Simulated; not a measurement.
# Pb2Br2O2H2, PBE: a self-consistent calculation at fixed positions

Program: an electronic-structure code (development build), plane waves with its own PAW datasets. The cell is a known structure type with other elements put in, then strained and with its atoms displaced. It was generated, and needn't be a real material.

## Input

Lengths are in Å, energies in eV and positions fractional. Keys for the starting density, mixing and convergence are left out.

```yaml
crystal:
  lattice:
    - [0.012384, 3.882296, -0.040869]
    - [5.471067, -1.924354, -0.007872]
    - [-2.099602, 2.000196, -6.597669]
  atoms:
    - { symbol: Pb, position: [0.16899, 0.106163, 0.764004] }
    - { symbol: Pb, position: [0.822776, 0.889804, 0.240818] }
    - { symbol: Br, position: [0.431998, 0.673951, 0.811115] }
    - { symbol: Br, position: [0.568982, 0.324734, 0.190461] }
    - { symbol: O, position: [0.201838, 0.808663, 0.410458] }
    - { symbol: O, position: [0.808358, 0.197947, 0.591922] }
    - { symbol: H, position: [0.102512, 0.629322, 0.413635] }
    - { symbol: H, position: [0.895562, 0.374286, 0.591777] }
kpoints:
  mp_grid: { grid: [5, 4, 3], shift: [0.5, 0.5, 0.5] }
magnetization:
  spin_polarized: false
scf:
  occupations: { method: gaussian, width: 0.0208 }
  lower_state_search: "off"
hamiltonian:
  pseudopotentials: { kind: paw }
  xc: pbe
basis:
  ecutwfc: 420
```

## Result

- Free energy: -30548.8930 eV per cell, -3818.6116 eV per atom (its zero depends on the PAW datasets)
- Energy extrapolated to zero smearing: -30548.8930 eV per cell
- Valence electrons: 56
- k-points at the start of the run: 30
- Spin: not polarised

Electrons near each atom are the smooth valence density's integral over a sphere (radii in Å: Pb 1.40, Br 1.40, O 0.95, H 0.66). The spheres may overlap, only waves up to 11 Å⁻¹ are summed, and the values aren't ionic charges.

| Atom | Electrons |
|---|---|
| Pb 1 | 11.85 |
| Pb 2 | 11.87 |
| Br 3 | 6.10 |
| Br 4 | 6.10 |
| O 5 | 5.80 |
| O 6 | 5.82 |
| H 7 | 1.00 |
| H 8 | 1.06 |

Long-wave Fourier components of the smooth valence density, as its integral over the cell times exp(-iG·r), in electrons:

| h k l | d, Å | Re | Im |
|---|---|---|---|
| 0 0 1 | 6.587 | -4.89 | 0.05 |
| 0 1 0 | 5.225 | 14.9 | 0.12 |
| 0 1 -1 | 4.866 | -13.7 | -0.14 |
| 1 -1 1 | 3.610 | 5.15 | 0.00 |
| 0 1 1 | 3.601 | 7.73 | -0.10 |
| 1 0 0 | 3.601 | 5.42 | 0.14 |
| 1 0 1 | 3.445 | 7.11 | 0.47 |
| 1 -1 0 | 3.389 | 7.04 | 0.26 |
| 0 0 2 | 3.293 | -16.5 | 0.45 |
| 0 1 -2 | 3.263 | 2.24 | -0.56 |
| 1 -1 2 | 2.981 | -14.7 | 0.24 |
| 1 0 -1 | 2.935 | -14.6 | -0.56 |
| 0 2 -1 | 2.725 | -14.3 | -0.66 |
| 1 0 2 | 2.697 | 9.10 | -0.46 |

This state isn't known to be the ground state.
